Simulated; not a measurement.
# Ge6Nd2Co2, a composed functional: a self-consistent calculation at fixed positions

Program: an electronic-structure code (development build), plane waves with its own PAW datasets. The cell is a slab in vacuum. It was generated, and needn't be a real material.

## Input

Lengths are in Å, energies in eV and positions fractional. Keys for the starting density, mixing and convergence are left out.

```yaml
crystal:
  lattice:
    - [4.423244, 0.0, 0.0]
    - [-0.086865, 4.257942, 0.0]
    - [0.0, 0.0, 21.904484]
  atoms:
    - { symbol: Ge, position: [0.193727, 0.112541, 0.183887] }
    - { symbol: Ge, position: [0.693078, 0.706418, 0.394668] }
    - { symbol: Nd, position: [0.748821, 0.673372, 0.158597] }
    - { symbol: Nd, position: [0.208573, 0.168559, 0.387319] }
    - { symbol: Ge, position: [0.654122, 0.188828, 0.040004] }
    - { symbol: Ge, position: [0.153501, 0.658904, 0.269178] }
    - { symbol: Ge, position: [0.214772, 0.708038, 0.038109] }
    - { symbol: Ge, position: [0.688191, 0.214869, 0.266293] }
    - { symbol: Co, position: [0.184592, 0.136758, 0.070667] }
    - { symbol: Co, position: [0.718529, 0.651424, 0.311259] }
kpoints:
  mp_grid: { grid: [4, 4, 1], shift: [0.5, 0.0, 0.0] }
magnetization:
  spin_polarized: false
scf:
  occupations: { method: fermi_dirac }
  lower_state_search: "off"
hamiltonian:
  pseudopotentials: { kind: paw }
  xc: { exchange: rpbe, correlation: pbe }
basis:
  ecutwfc: 420
```

## Result

- Free energy: -50744.2852 eV per cell, -5074.4285 eV per atom (its zero depends on the PAW datasets)
- Energy extrapolated to zero smearing: -50743.6245 eV per cell
- Valence electrons: 146
- k-points at the start of the run: 8
- Spin: not polarised

Electrons near each atom are the smooth valence density's integral over a sphere (radii in Å: Ge 1.40, Nd 1.40, Co 1.39). The spheres may overlap, only waves up to 11 Å⁻¹ are summed, and the values aren't ionic charges.

| Atom | Electrons |
|---|---|
| Ge 1 | 12.97 |
| Ge 2 | 13.81 |
| Nd 3 | 11.57 |
| Nd 4 | 11.47 |
| Ge 5 | 12.90 |
| Ge 6 | 13.13 |
| Ge 7 | 13.22 |
| Ge 8 | 13.14 |
| Co 9 | 17.36 |
| Co 10 | 17.94 |

Long-wave Fourier components of the smooth valence density, as its integral over the cell times exp(-iG·r), in electrons:

| h k l | d, Å | Re | Im |
|---|---|---|---|
| 0 0 1 | 21.904 | 24.4 | -98.9 |
| 0 0 2 | 10.952 | -13.2 | -3.95 |
| 0 0 3 | 7.301 | 33.6 | -21.8 |
| 0 0 4 | 5.476 | 3.60 | -32.1 |
| 1 0 0 | 4.422 | 3.52 | 0.95 |
| 0 0 5 | 4.381 | 5.66 | -27.3 |
| 1 0 1 | 4.335 | 12.5 | -23.9 |
| 1 0 -1 | 4.335 | -2.07 | -16.6 |
| 0 1 0 | 4.258 | 4.48 | 3.66 |
| 0 1 1 | 4.180 | 20.1 | -13.6 |
| 0 1 -1 | 4.180 | 7.38 | -16.9 |
| 1 0 2 | 4.101 | -24.9 | -24.8 |
| 1 0 -2 | 4.101 | 18.9 | -8.25 |
| 0 1 2 | 3.969 | -5.45 | -25.8 |

This state isn't known to be the ground state.
